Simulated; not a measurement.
# Sc2Fe2O2As2, PBEsol: a self-consistent calculation at fixed positions

Program: an electronic-structure code (development build), plane waves with its own PAW datasets. The cell is disordered. It was generated, and needn't be a real material.

## Input

Lengths are in Å, energies in eV and positions fractional. Keys for the starting density, mixing and convergence are left out.

```yaml
crystal:
  lattice:
    - [4.886693, 0.538359, 0.703703]
    - [0.584539, 4.709748, -0.360535]
    - [0.046592, -0.413369, 5.452478]
  atoms:
    - { symbol: Sc, position: [0.126852, 0.825966, 0.485513] }
    - { symbol: Sc, position: [0.373901, 0.853278, 0.956162] }
    - { symbol: Fe, position: [0.083335, 0.417951, 0.953685] }
    - { symbol: Fe, position: [0.644173, 0.234174, 0.738529] }
    - { symbol: O, position: [0.569639, 0.587247, 0.543731] }
    - { symbol: O, position: [0.822466, 0.605342, 0.717992] }
    - { symbol: As, position: [0.550438, 0.394842, 0.192903] }
    - { symbol: As, position: [0.635513, 0.911147, 0.344814] }
kpoints:
  mp_grid: { grid: [4, 4, 4], shift: [0.0, 0.0, 0.0] }
magnetization:
  spin_polarized: false
scf:
  occupations: { method: tetrahedron }
  lower_state_search: "off"
hamiltonian:
  pseudopotentials: { kind: paw }
  xc: pbesol
basis:
  ecutwfc: 420
```

## Result

- Free energy: -23863.1005 eV per cell, -2982.8876 eV per atom (its zero depends on the PAW datasets)
- Valence electrons: 96
- k-points at the start of the run: 36
- Spin: not polarised

Electrons near each atom are the smooth valence density's integral over a sphere (radii in Å: Sc 1.40, Fe 1.40, O 0.95, As 1.40). The spheres may overlap, only waves up to 11 Å⁻¹ are summed, and the values aren't ionic charges.

| Atom | Electrons |
|---|---|
| Sc 1 | 9.66 |
| Sc 2 | 9.71 |
| Fe 3 | 15.41 |
| Fe 4 | 15.74 |
| O 5 | 5.67 |
| O 6 | 5.54 |
| As 7 | 14.35 |
| As 8 | 14.41 |

Long-wave Fourier components of the smooth valence density, as its integral over the cell times exp(-iG·r), in electrons:

| h k l | d, Å | Re | Im |
|---|---|---|---|
| 0 0 1 | 5.319 | 3.37 | 3.85 |
| 1 0 0 | 4.768 | -19.2 | 12.1 |
| 0 1 0 | 4.564 | -9.45 | -1.46 |
| 1 0 1 | 3.919 | 3.45 | -2.45 |
| 0 1 -1 | 3.835 | -22.2 | -9.53 |
| 1 1 0 | 3.791 | 2.68 | 4.84 |
| 1 0 -1 | 3.269 | 6.77 | -22.2 |
| 0 1 1 | 3.183 | -4.78 | -18.7 |
| 1 1 -1 | 3.104 | -12.1 | -5.61 |
| 1 1 1 | 3.070 | -7.24 | -4.50 |
| 1 -1 0 | 2.957 | -14.4 | -3.39 |
| 1 -1 1 | 2.885 | -3.11 | -5.87 |
| 0 0 2 | 2.659 | -1.83 | 7.19 |
| 1 0 2 | 2.524 | 22.6 | -19.8 |

This state isn't known to be the ground state.
